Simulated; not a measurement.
# Tl2Sb2S3Se, r2SCAN: a self-consistent calculation at fixed positions

Program: an electronic-structure code (development build), plane waves with its own PAW datasets. The cell is a crystal's, with a point defect. It was generated, and needn't be a real material.

## Input

Lengths are in Å, energies in eV and positions fractional. Keys for the starting density, mixing and convergence are left out.

```yaml
crystal:
  lattice:
    - [5.821349, 3.253828, -0.045698]
    - [-2.116322, 3.558448, -0.007834]
    - [1.906819, 1.049122, 7.043728]
  atoms:
    - { symbol: Tl, position: [0.013939, 0.467022, 0.483794] }
    - { symbol: Tl, position: [0.497222, 0.999443, 0.515741] }
    - { symbol: Sb, position: [0.024026, 0.985449, 0.98884] }
    - { symbol: Sb, position: [0.484321, 0.539311, 0.017424] }
    - { symbol: S, position: [0.251743, 0.491472, 0.787515] }
    - { symbol: S, position: [0.754094, 0.989008, 0.793251] }
    - { symbol: S, position: [0.257644, 0.973126, 0.203115] }
    - { symbol: Se, position: [0.754933, 0.469868, 0.218633] }
kpoints:
  mp_grid: { grid: [3, 4, 3], shift: [0.0, 0.5, 0.5] }
magnetization:
  spin_polarized: false
scf:
  occupations: { method: fermi_dirac }
  lower_state_search: "off"
hamiltonian:
  pseudopotentials: { kind: paw }
  xc: r2scan
basis:
  ecutwfc: 500
```

## Result

- Free energy: -44112.9830 eV per cell, -5514.1229 eV per atom (its zero depends on the PAW datasets)
- Energy extrapolated to zero smearing: -44112.9799 eV per cell
- Valence electrons: 90
- k-points at the start of the run: 18
- Spin: not polarised

Electrons near each atom are the smooth valence density's integral over a sphere (radii in Å: Tl 1.40, Sb 1.40, S 1.32, Se 1.40). The spheres may overlap, only waves up to 11 Å⁻¹ are summed, and the values aren't ionic charges.

| Atom | Electrons |
|---|---|
| Tl 1 | 11.22 |
| Tl 2 | 11.22 |
| Sb 3 | 12.96 |
| Sb 4 | 12.97 |
| S 5 | 5.33 |
| S 6 | 5.27 |
| S 7 | 5.41 |
| Se 8 | 15.08 |

Long-wave Fourier components of the smooth valence density, as its integral over the cell times exp(-iG·r), in electrons:

| h k l | d, Å | Re | Im |
|---|---|---|---|
| 0 0 1 | 7.058 | 10.8 | -9.93 |
| 1 0 0 | 6.383 | 0.16 | 5.22 |
| 1 0 1 | 5.607 | 9.32 | -0.43 |
| 1 0 -1 | 4.173 | -8.81 | -0.17 |
| 0 1 0 | 4.139 | -8.32 | 0.11 |
| 0 1 -1 | 3.577 | 0.59 | -7.07 |
| 0 1 1 | 3.564 | -2.81 | 16.4 |
| 1 0 2 | 3.553 | 2.41 | -4.82 |
| 0 0 2 | 3.529 | 15.5 | -3.93 |
| 1 -1 0 | 3.512 | 0.30 | -5.16 |
| 1 1 0 | 3.434 | 5.53 | -11.5 |
| 1 -1 1 | 3.370 | 13.3 | 0.53 |
| 1 1 1 | 3.291 | 14.0 | -5.17 |
| 2 0 1 | 3.286 | -0.50 | 8.30 |

This state isn't known to be the ground state.
